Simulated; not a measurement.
# CuY, PBE0: a self-consistent calculation at fixed positions

Program: an electronic-structure code (development build), plane waves with its own PAW datasets. The cell is a known structure type with other elements put in, at an estimated volume. It was generated, and needn't be a real material.

## Input

Lengths are in Å, energies in eV and positions fractional. Keys for the starting density, mixing and convergence are left out.

```yaml
crystal:
  lattice:
    - [0.0, 2.72885007, 2.72885007]
    - [2.72885007, 0.0, 2.72885007]
    - [2.72885007, 2.72885007, 0.0]
  atoms:
    - { symbol: Cu, position: [0.0, 0.0, 0.0], spin: 1.0 }
    - { symbol: "Y", position: [0.5, 0.5, 0.5] }
kpoints:
  mp_grid: { grid: [6, 6, 6], shift: [0, 0, 0] }
magnetization:
  spin_polarized: true
scf:
  occupations: { method: fermi_dirac, width: 0.0576 }
hamiltonian:
  pseudopotentials: { kind: paw }
  xc: pbe0
basis:
  ecutwfc: 420
```

## Result

- Free energy: -10474.7840 eV per cell, -5237.3920 eV per atom (its zero depends on the PAW datasets)
- Energy extrapolated to zero smearing: -10474.7818 eV per cell
- Valence electrons: 30
- k-points at the start of the run: 16
- Spin: collinear
- Total spin moment of the cell: about 0.1 μB

Electrons near each atom are the smooth valence density's integral over a sphere (radii in Å: Cu 1.40, Y 1.40). The spheres may overlap, only waves up to 11 Å⁻¹ are summed, and the values aren't ionic charges. The spin moments are the program's own, from other spheres that don't overlap.

| Atom | Electrons | Spin moment, μB |
|---|---|---|
| Cu 1 | 18.80 | 0.01 |
| Y 2 | 8.88 | 0.02 |

Long-wave Fourier components of the smooth valence density, as its integral over the cell times exp(-iG·r), in electrons:

| h k l | d, Å | Re | Im |
|---|---|---|---|
| 0 0 1 | 3.151 | 9.44 | 0.00 |
| 0 1 0 | 3.151 | 9.44 | 0.00 |
| 1 0 0 | 3.151 | 9.44 | 0.00 |
| 1 1 1 | 3.151 | 9.44 | 0.00 |
| 0 1 1 | 2.729 | 18.5 | 0.00 |
| 1 0 1 | 2.729 | 18.5 | 0.00 |
| 1 1 0 | 2.729 | 18.5 | 0.00 |
| 1 2 1 | 1.930 | 13.7 | 0.00 |
| 2 1 1 | 1.930 | 13.7 | 0.00 |
| 0 1 -1 | 1.930 | 13.7 | 0.00 |
| 1 0 -1 | 1.930 | 13.7 | 0.00 |
| 1 1 2 | 1.930 | 13.7 | 0.00 |
| 1 -1 0 | 1.930 | 13.7 | 0.00 |
| 0 1 2 | 1.646 | 7.76 | 0.00 |

This state isn't known to be the ground state.
